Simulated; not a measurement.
# EuAu3B, PBE: a self-consistent calculation at fixed positions

Program: an electronic-structure code (development build), plane waves with its own PAW datasets. The cell is a known structure type with other elements put in, then strained and with its atoms displaced. It was generated, and needn't be a real material.

## Input

Lengths are in Å, energies in eV and positions fractional. Keys for the starting density, mixing and convergence are left out.

```yaml
crystal:
  lattice:
    - [4.509431, 0.003715, 0.008709]
    - [0.003715, 4.494269, -0.001587]
    - [0.008709, -0.001587, 4.54156]
  atoms:
    - { symbol: Eu, position: [0.024257, 0.97267, 0.011707] }
    - { symbol: Au, position: [0.073791, 0.505892, 0.564605] }
    - { symbol: Au, position: [0.439741, 0.955499, 0.530944] }
    - { symbol: Au, position: [0.486729, 0.547218, 0.067735] }
    - { symbol: B, position: [0.502328, 0.498983, 0.459833] }
kpoints:
  mp_grid: { grid: [4, 4, 4], shift: [0.5, 0.5, 0.0] }
magnetization:
  spin_polarized: false
scf:
  occupations: { method: fermi_dirac }
  lower_state_search: "off"
hamiltonian:
  pseudopotentials: { kind: paw }
  xc: pbe
basis:
  ecutwfc: 420
```

## Result

- Free energy: -48362.8349 eV per cell, -9672.5670 eV per atom (its zero depends on the PAW datasets)
- Energy extrapolated to zero smearing: -48362.3793 eV per cell
- Valence electrons: 77
- k-points at the start of the run: 32
- Spin: not polarised

Electrons near each atom are the smooth valence density's integral over a sphere (radii in Å: Eu 1.40, Au 1.40, B 1.15). The spheres may overlap, only waves up to 11 Å⁻¹ are summed, and the values aren't ionic charges.

| Atom | Electrons |
|---|---|
| Eu 1 | 14.81 |
| Au 2 | 18.12 |
| Au 3 | 18.10 |
| Au 4 | 18.26 |
| B 5 | 3.63 |

Long-wave Fourier components of the smooth valence density, as its integral over the cell times exp(-iG·r), in electrons:

| h k l | d, Å | Re | Im |
|---|---|---|---|
| 0 0 1 | 4.542 | -4.38 | 1.21 |
| 1 0 0 | 4.509 | -5.15 | -15.5 |
| 0 1 0 | 4.494 | -4.63 | 11.3 |
| 1 0 1 | 3.206 | 3.92 | 14.0 |
| 0 1 -1 | 3.196 | -0.43 | -0.70 |
| 1 0 -1 | 3.194 | -1.16 | 0.09 |
| 0 1 1 | 3.193 | 1.17 | 3.29 |
| 1 1 0 | 3.186 | 3.10 | -4.07 |
| 1 -1 0 | 3.181 | -0.97 | 5.08 |
| 1 1 1 | 2.611 | 30.8 | -10.3 |
| 1 -1 1 | 2.609 | 33.8 | -12.5 |
| 1 1 -1 | 2.605 | 34.0 | 9.93 |
| 1 -1 -1 | 2.601 | 33.9 | 8.26 |
| 0 0 2 | 2.271 | 27.0 | -16.6 |

This state isn't known to be the ground state.
